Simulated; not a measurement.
# F2LuPt2, r2SCAN: a self-consistent calculation at fixed positions

Program: an electronic-structure code (development build), plane waves with its own PAW datasets. The cell is a known structure type with other elements put in, at an estimated volume, with no exact symmetry. It was generated, and needn't be a real material.

## Input

Lengths are in Å, energies in eV and positions fractional. Keys for the starting density, mixing and convergence are left out.

```yaml
crystal:
  lattice:
    - [-0.01017579, 3.98297096, 0.01631165]
    - [3.94801829, -0.01017579, 0.01824457]
    - [1.94678215, 1.96660446, -4.90893842]
  atoms:
    - { symbol: F, position: [0.368751, 0.380521, 0.264192] }
    - { symbol: F, position: [0.649627, 0.645145, 0.71978] }
    - { symbol: Lu, position: [0.980098, 0.005033, 0.99929] }
    - { symbol: Pt, position: [0.784133, 0.26363, 0.489865] }
    - { symbol: Pt, position: [0.208338, 0.754203, 0.499291] }
kpoints:
  mp_grid: { grid: [5, 5, 4], shift: [0.0, 0.5, 0.5] }
magnetization:
  spin_polarized: false
scf:
  occupations: { method: fermi_dirac }
  lower_state_search: "off"
hamiltonian:
  pseudopotentials: { kind: paw }
  xc: r2scan
basis:
  ecutwfc: 500
```

## Result

- Free energy: -41433.4510 eV per cell, -8286.6902 eV per atom (its zero depends on the PAW datasets)
- Energy extrapolated to zero smearing: -41433.4117 eV per cell
- Valence electrons: 75
- k-points at the start of the run: 50
- Spin: not polarised

Electrons near each atom are the smooth valence density's integral over a sphere (radii in Å: F 0.96, Lu 1.40, Pt 1.40). The spheres may overlap, only waves up to 11 Å⁻¹ are summed, and the values aren't ionic charges.

| Atom | Electrons |
|---|---|
| F 1 | 6.74 |
| F 2 | 6.76 |
| Lu 3 | 22.59 |
| Pt 4 | 17.07 |
| Pt 5 | 17.09 |

Long-wave Fourier components of the smooth valence density, as its integral over the cell times exp(-iG·r), in electrons:

| h k l | d, Å | Re | Im |
|---|---|---|---|
| 0 0 1 | 4.926 | -10.3 | -1.02 |
| 1 0 0 | 3.703 | 17.4 | 2.95 |
| 1 0 1 | 3.682 | 5.53 | 2.21 |
| 0 1 0 | 3.676 | 10.3 | 0.08 |
| 0 1 1 | 3.653 | 11.3 | -0.28 |
| 1 -1 0 | 2.811 | 6.89 | 1.25 |
| 1 1 1 | 2.797 | 7.09 | 0.69 |
| 1 0 -1 | 2.544 | 18.5 | 1.02 |
| 0 1 -1 | 2.536 | 24.2 | -1.68 |
| 1 0 2 | 2.524 | 26.2 | 2.69 |
| 0 1 2 | 2.513 | 23.9 | -0.17 |
| 0 0 2 | 2.463 | 22.9 | 0.37 |
| 1 1 0 | 2.445 | 30.5 | 1.02 |
| 1 -1 1 | 2.442 | 31.1 | 4.29 |

This state isn't known to be the ground state.
